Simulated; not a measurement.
# W2Al2B2, PBEsol: a self-consistent calculation at fixed positions

Program: an electronic-structure code (development build), plane waves with its own PAW datasets. The cell is strained, with displaced atoms. It was generated, and needn't be a real material.

## Input

Lengths are in Å, energies in eV and positions fractional. Keys for the starting density, mixing and convergence are left out.

```yaml
crystal:
  lattice:
    - [3.194472, -0.006876, 0.011886]
    - [1.61217, -6.963939, 0.015861]
    - [-0.011516, 0.004425, -3.092608]
  atoms:
    - { symbol: W, position: [0.914877, 0.218295, 0.758948], spin: 1, spin_axis: [-0.08701, 0.4879, 0.86855] }
    - { symbol: W, position: [0.068909, 0.816841, 0.273849], spin: 1, spin_axis: [0.29034, -0.81932, 0.49439] }
    - { symbol: Al, position: [0.323946, 0.3905, 0.243807] }
    - { symbol: Al, position: [0.674237, 0.604657, 0.740136] }
    - { symbol: B, position: [0.479556, 0.063973, 0.242886] }
    - { symbol: B, position: [0.542749, 0.927709, 0.745861] }
kpoints:
  mp_grid: { grid: [6, 3, 6], shift: [0.5, 0.5, 0.0] }
magnetization:
  noncollinear: true
  spin_orbit: false
scf:
  occupations: { method: fermi_dirac, width: 0.0881 }
hamiltonian:
  pseudopotentials: { kind: paw }
  xc: pbesol
basis:
  ecutwfc: 420
```

## Result

- Free energy: -21868.5086 eV per cell, -3644.7514 eV per atom (its zero depends on the PAW datasets)
- Energy extrapolated to zero smearing: -21868.4934 eV per cell
- Valence electrons: 40
- k-points at the start of the run: 54
- Spin: spinor wavefunctions, with every site's spin moment under 0.01 μB

Electrons near each atom are the smooth valence density's integral over a sphere (radii in Å: W 1.40, Al 1.40, B 1.15). The spheres may overlap, only waves up to 11 Å⁻¹ are summed, and the values aren't ionic charges.

| Atom | Electrons |
|---|---|
| W 1 | 12.78 |
| W 2 | 12.81 |
| Al 3 | 2.94 |
| Al 4 | 2.73 |
| B 5 | 3.23 |
| B 6 | 3.27 |

Long-wave Fourier components of the smooth valence density, as its integral over the cell times exp(-iG·r), in electrons:

| h k l | d, Å | Re | Im |
|---|---|---|---|
| 0 1 0 | 6.960 | 8.54 | -0.77 |
| 0 2 0 | 3.480 | -11.1 | 3.26 |
| 1 1 0 | 3.116 | 7.85 | -0.52 |
| 1 0 0 | 3.111 | 10.2 | 0.91 |
| 0 0 1 | 3.092 | -0.71 | 0.08 |
| 0 1 -1 | 2.829 | -11.7 | 0.05 |
| 0 1 1 | 2.823 | 11.0 | -2.88 |
| 1 2 0 | 2.636 | -6.98 | 1.03 |
| 1 -1 0 | 2.626 | -3.43 | -0.17 |
| 0 3 0 | 2.320 | -7.11 | 2.71 |
| 0 2 -1 | 2.315 | -4.24 | 0.68 |
| 0 2 1 | 2.308 | 4.72 | -2.09 |
| 1 1 -1 | 2.204 | -7.18 | -0.27 |
| 1 0 -1 | 2.200 | 4.12 | 0.57 |

This state isn't known to be the ground state.
